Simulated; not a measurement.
# Nb4S4C2, a composed functional: a self-consistent calculation at fixed positions

Program: an electronic-structure code (development build), plane waves with its own PAW datasets. The cell is strained, with displaced atoms. It was generated, and needn't be a real material.

## Input

Lengths are in Å, energies in eV and positions fractional. Keys for the starting density, mixing and convergence are left out.

```yaml
crystal:
  lattice:
    - [4.88967, 2.812171, -0.011562]
    - [-1.648065, 2.843651, -0.012939]
    - [0.0018, -0.038024, 8.523872]
  atoms:
    - { symbol: Nb, position: [0.19226, 0.482836, 0.152568] }
    - { symbol: Nb, position: [0.672851, 0.029258, 0.163676] }
    - { symbol: Nb, position: [0.309087, 0.888796, 0.847203] }
    - { symbol: Nb, position: [0.852859, 0.494397, 0.832011] }
    - { symbol: S, position: [0.096262, 0.521973, 0.649778] }
    - { symbol: S, position: [0.677522, 0.964405, 0.659122] }
    - { symbol: S, position: [0.253207, 0.012616, 0.351028] }
    - { symbol: S, position: [0.836711, 0.618908, 0.3469] }
    - { symbol: C, position: [0.029462, 0.002609, 0.984066] }
    - { symbol: C, position: [0.545282, 0.489118, 0.976475] }
kpoints:
  mp_grid: { grid: [3, 6, 2], shift: [0.0, 0.5, 0.0] }
magnetization:
  spin_polarized: false
scf:
  occupations: { method: gaussian, width: 0.0212 }
  lower_state_search: "off"
hamiltonian:
  pseudopotentials: { kind: paw }
  xc:
    exchange: { pbe: { weight: 1.0, kappa: 0.65, mu: 0.2251 } }
    correlation: pbe
basis:
  ecutwfc: 420
```

## Result

- Free energy: -22322.1181 eV per cell, -2232.2118 eV per atom (its zero depends on the PAW datasets)
- Energy extrapolated to zero smearing: -22322.1177 eV per cell
- Valence electrons: 84
- k-points at the start of the run: 18
- Spin: not polarised

Electrons near each atom are the smooth valence density's integral over a sphere (radii in Å: Nb 1.40, S 1.32, C 1.06). The spheres may overlap, only waves up to 11 Å⁻¹ are summed, and the values aren't ionic charges.

| Atom | Electrons |
|---|---|
| Nb 1 | 11.47 |
| Nb 2 | 11.34 |
| Nb 3 | 11.64 |
| Nb 4 | 11.98 |
| S 5 | 5.74 |
| S 6 | 5.48 |
| S 7 | 5.45 |
| S 8 | 5.47 |
| C 9 | 3.90 |
| C 10 | 3.78 |

Long-wave Fourier components of the smooth valence density, as its integral over the cell times exp(-iG·r), in electrons:

| h k l | d, Å | Re | Im |
|---|---|---|---|
| 0 0 1 | 8.524 | 20.5 | 1.24 |
| 1 0 0 | 5.641 | 5.57 | -0.72 |
| 1 0 -1 | 4.713 | -0.38 | -4.72 |
| 1 0 1 | 4.695 | -2.86 | 0.56 |
| 0 0 2 | 4.262 | -14.6 | 1.45 |
| 1 0 -2 | 3.407 | -3.40 | -3.91 |
| 1 0 2 | 3.394 | 0.52 | 0.13 |
| 0 1 0 | 3.287 | -1.13 | 5.09 |
| 0 1 -1 | 3.075 | 3.54 | 2.27 |
| 0 1 1 | 3.058 | -5.73 | -2.75 |
| 1 -1 0 | 2.844 | -12.9 | 0.66 |
| 0 0 3 | 2.841 | -11.5 | 0.82 |
| 1 1 0 | 2.836 | -7.70 | 0.00 |
| 2 0 0 | 2.820 | -14.8 | -2.96 |

This state isn't known to be the ground state.
